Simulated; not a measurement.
# DyAg, a composed functional: a self-consistent calculation at fixed positions

Program: an electronic-structure code (development build), plane waves with its own PAW datasets. The cell is strained, with displaced atoms. It was generated, and needn't be a real material.

## Input

Lengths are in Å, energies in eV and positions fractional. Keys for the starting density, mixing and convergence are left out.

```yaml
crystal:
  lattice:
    - [3.666275, 0.170552, 0.041383]
    - [0.170552, 3.549692, -0.026315]
    - [0.041383, -0.026315, 3.622187]
  atoms:
    - { symbol: Dy, position: [0.488709, 0.52693, 0.429614] }
    - { symbol: Ag, position: [0.083099, 0.034027, 0.004698] }
kpoints:
  mp_grid: { grid: [5, 5, 5], shift: [0.5, 0.0, 0.0] }
magnetization:
  spin_polarized: false
scf:
  occupations: { method: fermi_dirac }
  lower_state_search: "off"
hamiltonian:
  pseudopotentials: { kind: paw }
  xc:
    exchange: { pbe: { weight: 1.0, kappa: 0.9, mu: 0.2068 } }
    correlation: pbesol
basis:
  ecutwfc: 420
```

## Result

- Free energy: -18192.6051 eV per cell, -9096.3026 eV per atom (its zero depends on the PAW datasets)
- Energy extrapolated to zero smearing: -18192.2156 eV per cell
- Valence electrons: 39
- k-points at the start of the run: 63
- Spin: not polarised

Electrons near each atom are the smooth valence density's integral over a sphere (radii in Å: Dy 1.40, Ag 1.40). The spheres may overlap, only waves up to 11 Å⁻¹ are summed, and the values aren't ionic charges.

| Atom | Electrons |
|---|---|
| Dy 1 | 17.96 |
| Ag 2 | 18.19 |

Long-wave Fourier components of the smooth valence density, as its integral over the cell times exp(-iG·r), in electrons:

| h k l | d, Å | Re | Im |
|---|---|---|---|
| 1 0 0 | 3.653 | -1.90 | -8.19 |
| 0 0 1 | 3.621 | 1.35 | -6.55 |
| 0 1 0 | 3.538 | -0.12 | -0.61 |
| 1 1 0 | 2.671 | 20.1 | -8.84 |
| 1 0 1 | 2.603 | 19.4 | -0.29 |
| 0 1 -1 | 2.551 | 20.0 | -8.43 |
| 1 0 -1 | 2.542 | 20.1 | -9.24 |
| 0 1 1 | 2.510 | 21.1 | 0.37 |
| 1 -1 0 | 2.429 | 20.4 | -0.64 |
| 1 1 1 | 2.155 | -2.47 | -9.54 |
| 1 1 -1 | 2.144 | -1.27 | -0.97 |
| 1 -1 1 | 2.043 | 1.03 | -8.50 |
| 1 -1 -1 | 1.992 | -0.64 | -0.52 |
| 2 0 0 | 1.827 | 11.2 | -5.21 |

This state isn't known to be the ground state.
